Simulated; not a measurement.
# Ni2P4, a composed functional: a self-consistent calculation at fixed positions

Program: an electronic-structure code (development build), plane waves with its own PAW datasets. The cell is a known structure type with other elements put in, at an estimated volume. It was generated, and needn't be a real material.

## Input

Lengths are in Å, energies in eV and positions fractional. Keys for the starting density, mixing and convergence are left out.

```yaml
crystal:
  lattice:
    - [4.974025, 0.0, 0.0]
    - [0.0, 5.755056, 0.0]
    - [0.0, 0.0, 2.845546]
  atoms:
    - { symbol: Ni, position: [0.0, 0.0, 0.0] }
    - { symbol: Ni, position: [0.5, 0.5, 0.5] }
    - { symbol: P, position: [0.1634, 0.3723, 0.0] }
    - { symbol: P, position: [0.8366, 0.6277, 0.0] }
    - { symbol: P, position: [0.6634, 0.1277, 0.5] }
    - { symbol: P, position: [0.3366, 0.8723, 0.5] }
kpoints:
  mp_grid: { grid: [4, 3, 6], shift: [0.5, 0.0, 0.0] }
magnetization:
  spin_polarized: false
scf:
  occupations: { method: fermi_dirac }
  lower_state_search: "off"
hamiltonian:
  pseudopotentials: { kind: paw }
  xc: { exchange: r2scan, correlation: pbesol }
basis:
  ecutwfc: 500
```

## Result

- Free energy: -14747.5681 eV per cell, -2457.9280 eV per atom (its zero depends on the PAW datasets)
- Energy extrapolated to zero smearing: -14747.5014 eV per cell
- Valence electrons: 56
- k-points at the start of the run: 16
- Spin: not polarised

Electrons near each atom are the smooth valence density's integral over a sphere (radii in Å: Ni 1.38, P 1.39). The spheres may overlap, only waves up to 11 Å⁻¹ are summed, and the values aren't ionic charges.

| Atom | Electrons |
|---|---|
| Ni 1 | 18.20 |
| Ni 2 | 18.20 |
| P 3 | 4.80 |
| P 4 | 4.80 |
| P 5 | 4.80 |
| P 6 | 4.80 |

Long-wave Fourier components of the smooth valence density, as the integral over the cell of the density times exp(-iG·r), in electrons:

| h k l | d, Å | Re | Im |
|---|---|---|---|
| 1 1 0 | 3.763 | 26.2 | 0.00 |
| 1 -1 0 | 3.763 | 26.2 | 0.00 |
| 0 2 0 | 2.877 | 26.5 | 0.00 |
| 0 1 1 | 2.551 | 21.8 | 0.00 |
| 0 1 -1 | 2.551 | 21.8 | 0.00 |
| 1 2 0 | 2.491 | 3.56 | 0.00 |
| 1 -2 0 | 2.491 | -3.56 | 0.00 |
| 2 0 0 | 2.487 | 22.6 | 0.00 |
| 1 0 1 | 2.470 | 26.6 | 0.00 |
| 1 0 -1 | 2.470 | 26.6 | 0.00 |
| 2 1 0 | 2.283 | -1.96 | 0.00 |
| 2 -1 0 | 2.283 | 1.96 | 0.00 |
| 1 1 1 | 2.270 | -1.77 | 0.00 |
| 1 1 -1 | 2.270 | -1.77 | 0.00 |

This state isn't known to be the ground state. Spin polarisation was switched off, and a magnetic state may lie much lower.
